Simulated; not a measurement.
# Rh2Mn2Br6, PBE: a self-consistent calculation at fixed positions

Program: an electronic-structure code (development build), plane waves with its own PAW datasets. The cell is a known structure type with other elements put in, at an estimated volume. It was generated, and needn't be a real material.

## Input

Lengths are in Å, energies in eV and positions fractional. Keys for the starting density, mixing and convergence are left out.

```yaml
crystal:
  lattice:
    - [6.719315, 0.0, 0.0]
    - [-3.359657, 5.819104, 0.0]
    - [-3.359657, 1.939701, 6.329878]
  atoms:
    - { symbol: Rh, position: [0.1449, 0.8551, 0.4347] }
    - { symbol: Rh, position: [0.8551, 0.1449, 0.5653] }
    - { symbol: Mn, position: [0.3407, 0.6593, 0.0221] }
    - { symbol: Mn, position: [0.6593, 0.3407, 0.9779] }
    - { symbol: Br, position: [0.449, 0.9328, 0.2331] }
    - { symbol: Br, position: [0.0672, 0.2831, 0.2331] }
    - { symbol: Br, position: [0.7169, 0.551, 0.2331] }
    - { symbol: Br, position: [0.551, 0.0672, 0.7669] }
    - { symbol: Br, position: [0.9328, 0.7169, 0.7669] }
    - { symbol: Br, position: [0.2831, 0.449, 0.7669] }
kpoints:
  mp_grid: { grid: [3, 3, 3], shift: [0.0, 0.0, 0.5] }
magnetization:
  spin_polarized: true
  magnetic_field: -8.2
scf:
  occupations: { method: fermi_dirac, width: 0.0249 }
hamiltonian:
  pseudopotentials: { kind: paw }
  xc: pbe
basis:
  ecutwfc: 420
```

## Result

- Free energy: -37304.3337 eV per cell, -3730.4334 eV per atom (its zero depends on the PAW datasets)
- Energy extrapolated to zero smearing: -37304.3337 eV per cell
- Valence electrons: 106
- k-points at the start of the run: 6
- Spin: collinear
- Total spin moment of the cell: about -6.0 μB

Electrons near each atom are the smooth valence density's integral over a sphere (radii in Å: Rh 1.40, Mn 1.40, Br 1.40). The spheres may overlap, only waves up to 11 Å⁻¹ are summed, and the values aren't ionic charges. The spin moments are the program's own, from other spheres that don't overlap.

| Atom | Electrons | Spin moment, μB |
|---|---|---|
| Rh 1 | 15.76 | 1.42 |
| Rh 2 | 15.76 | 1.42 |
| Mn 3 | 14.05 | -4.17 |
| Mn 4 | 14.05 | -4.17 |
| Br 5 | 6.13 | 0.00 |
| Br 6 | 6.13 | 0.00 |
| Br 7 | 6.13 | 0.00 |
| Br 8 | 6.13 | 0.00 |
| Br 9 | 6.13 | 0.00 |
| Br 10 | 6.13 | 0.00 |

Long-wave Fourier components of the smooth valence density, as its integral over the cell times exp(-iG·r), in electrons:

| h k l | d, Å | Re | Im |
|---|---|---|---|
| 0 0 1 | 6.330 | 2.59 | 0.00 |
| 0 1 0 | 5.564 | 1.22 | 0.00 |
| 1 0 0 | 5.564 | 1.22 | 0.00 |
| 1 -1 -1 | 5.564 | 1.22 | 0.00 |
| 0 1 1 | 4.961 | -20.4 | 0.00 |
| 1 0 -1 | 4.961 | -20.4 | 0.00 |
| 1 -1 0 | 4.961 | -20.4 | 0.00 |
| 0 1 -1 | 3.679 | -34.7 | 0.00 |
| 1 0 1 | 3.679 | -34.7 | 0.00 |
| 1 -1 -2 | 3.679 | -34.7 | 0.00 |
| 1 -2 -1 | 3.360 | 35.4 | 0.00 |
| 1 1 0 | 3.360 | 35.4 | 0.00 |
| 2 -1 -1 | 3.360 | 35.4 | 0.00 |
| 0 1 2 | 3.180 | -8.57 | 0.00 |

This state isn't known to be the ground state.
